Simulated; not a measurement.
# O8Cs4H2, r2SCAN: a self-consistent calculation at fixed positions

Program: an electronic-structure code (development build), plane waves with its own PAW datasets. The cell is a known structure type with other elements put in, at an estimated volume. It was generated, and needn't be a real material.

## Input

Lengths are in Å, energies in eV and positions fractional. Keys for the starting density, mixing and convergence are left out.

```yaml
crystal:
  lattice:
    - [0.0, 6.301682, 0.0]
    - [6.437542, -3.150841, 0.0]
    - [3.42985, 0.0, -7.088676]
  atoms:
    - { symbol: O, position: [0.084, 0.168, 0.649] }
    - { symbol: O, position: [0.916, 0.832, 0.351] }
    - { symbol: Cs, position: [0.517, 0.034, 0.757] }
    - { symbol: Cs, position: [0.483, 0.966, 0.243] }
    - { symbol: O, position: [0.38, 0.282, 0.926] }
    - { symbol: O, position: [0.098, 0.718, 0.074] }
    - { symbol: O, position: [0.62, 0.718, 0.074] }
    - { symbol: O, position: [0.902, 0.282, 0.926] }
    - { symbol: O, position: [0.336, 0.672, 0.623] }
    - { symbol: O, position: [0.664, 0.328, 0.377] }
    - { symbol: H, position: [0.175, 0.35, 0.773] }
    - { symbol: H, position: [0.825, 0.65, 0.227] }
    - { symbol: Cs, position: [0.846, 0.692, 0.738] }
    - { symbol: Cs, position: [0.154, 0.308, 0.262] }
kpoints:
  mp_grid: { grid: [3, 3, 3], shift: [0.0, 0.0, 0.0] }
magnetization:
  spin_polarized: false
scf:
  occupations: { method: fermi_dirac }
  lower_state_search: "off"
hamiltonian:
  pseudopotentials: { kind: paw }
  xc: r2scan
basis:
  ecutwfc: 500
```

## Result

- Free energy: -27294.2258 eV per cell, -1949.5876 eV per atom (its zero depends on the PAW datasets)
- Energy extrapolated to zero smearing: -27293.6358 eV per cell
- Valence electrons: 86
- k-points at the start of the run: 10
- Spin: not polarised

Electrons near each atom are the smooth valence density's integral over a sphere (radii in Å: O 0.95, Cs 1.40, H 0.66). The spheres may overlap, only waves up to 11 Å⁻¹ are summed, and the values aren't ionic charges.

| Atom | Electrons |
|---|---|
| O 1 | 5.27 |
| O 2 | 5.27 |
| Cs 3 | 6.68 |
| Cs 4 | 6.68 |
| O 5 | 5.25 |
| O 6 | 5.25 |
| O 7 | 5.25 |
| O 8 | 5.25 |
| O 9 | 5.26 |
| O 10 | 5.26 |
| H 11 | 0.33 |
| H 12 | 0.33 |
| Cs 13 | 6.67 |
| Cs 14 | 6.67 |

Long-wave Fourier components of the smooth valence density, as its integral over the cell times exp(-iG·r), in electrons:

| h k l | d, Å | Re | Im |
|---|---|---|---|
| 0 0 1 | 7.089 | 5.32 | 0.00 |
| 0 1 1 | 5.926 | 0.04 | 0.00 |
| 0 1 0 | 5.795 | 2.81 | 0.00 |
| 1 0 0 | 5.536 | 0.26 | 0.00 |
| 1 -1 0 | 5.536 | 0.26 | 0.00 |
| 1 0 1 | 4.884 | 0.51 | 0.00 |
| 1 -1 -1 | 4.884 | 0.51 | 0.00 |
| 1 0 -1 | 3.980 | -4.49 | 0.00 |
| 1 -1 1 | 3.980 | -4.49 | 0.00 |
| 0 1 2 | 3.864 | 9.00 | 0.00 |
| 0 1 -1 | 3.756 | -6.69 | 0.00 |
| 0 0 2 | 3.544 | -7.91 | 0.00 |
| 1 1 1 | 3.529 | -3.90 | 0.00 |
| 1 -2 -1 | 3.529 | -3.90 | 0.00 |

This state isn't known to be the ground state.
